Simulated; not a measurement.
# NaRhRb2F6, PBE: a self-consistent calculation at fixed positions

Program: an electronic-structure code (development build), plane waves with its own PAW datasets. The cell matches entry 1539956 of the Crystallography Open Database, at 1.032 times its volume per atom.

## Input

Lengths are in Å, energies in eV and positions fractional. Keys for the starting density, mixing and convergence are left out.

```yaml
crystal:
  lattice:
    - [0.0, 4.290953, 4.290953]
    - [4.290953, 0.0, 4.290953]
    - [4.290953, 4.290953, 0.0]
  atoms:
    - { symbol: Na, position: [0.5, 0.5, 0.5] }
    - { symbol: Rh, position: [0.0, 0.0, 0.0] }
    - { symbol: Rb, position: [0.25, 0.25, 0.25] }
    - { symbol: Rb, position: [0.75, 0.75, 0.75] }
    - { symbol: F, position: [0.766, 0.234, 0.234] }
    - { symbol: F, position: [0.234, 0.766, 0.234] }
    - { symbol: F, position: [0.234, 0.766, 0.766] }
    - { symbol: F, position: [0.766, 0.234, 0.766] }
    - { symbol: F, position: [0.234, 0.234, 0.766] }
    - { symbol: F, position: [0.766, 0.766, 0.234] }
kpoints:
  mp_grid: { grid: [4, 4, 4], shift: [0.0, 0.0, 0.0] }
magnetization:
  spin_polarized: false
scf:
  occupations: { method: fermi_dirac }
  lower_state_search: "off"
hamiltonian:
  pseudopotentials: { kind: paw }
  xc: pbe
basis:
  ecutwfc: 420
```

## Result

- Free energy: -19281.3748 eV per cell, -1928.1375 eV per atom (its zero depends on the PAW datasets)
- Energy extrapolated to zero smearing: -19281.3747 eV per cell
- Valence electrons: 86
- k-points at the start of the run: 8
- Spin: not polarised

Electrons near each atom are the smooth valence density's integral over a sphere (radii in Å: Na 1.40, Rh 1.40, Rb 1.40, F 0.96). The spheres may overlap, only waves up to 11 Å⁻¹ are summed, and the values aren't ionic charges.

| Atom | Electrons |
|---|---|
| Na 1 | 8.40 |
| Rh 2 | 16.51 |
| Rb 3 | 7.46 |
| Rb 4 | 7.46 |
| F 5 | 6.70 |
| F 6 | 6.70 |
| F 7 | 6.70 |
| F 8 | 6.70 |
| F 9 | 6.70 |
| F 10 | 6.70 |

Long-wave Fourier components of the smooth valence density, as its integral over the cell times exp(-iG·r), in electrons:

| h k l | d, Å | Re | Im |
|---|---|---|---|
| 0 0 1 | 4.955 | 10.0 | 0.00 |
| 0 1 0 | 4.955 | 10.0 | 0.00 |
| 1 0 0 | 4.955 | 10.0 | 0.00 |
| 1 1 1 | 4.955 | 10.0 | 0.00 |
| 0 1 1 | 4.291 | 21.6 | 0.00 |
| 1 0 1 | 4.291 | 21.6 | 0.00 |
| 1 1 0 | 4.291 | 21.6 | 0.00 |
| 0 1 -1 | 3.034 | 15.1 | 0.00 |
| 1 0 -1 | 3.034 | 15.1 | 0.00 |
| 1 1 2 | 3.034 | 15.1 | 0.00 |
| 1 2 1 | 3.034 | 15.1 | 0.00 |
| 1 -1 0 | 3.034 | 15.1 | 0.00 |
| 2 1 1 | 3.034 | 15.1 | 0.00 |
| 0 1 2 | 2.587 | 2.02 | 0.00 |

This state isn't known to be the ground state.
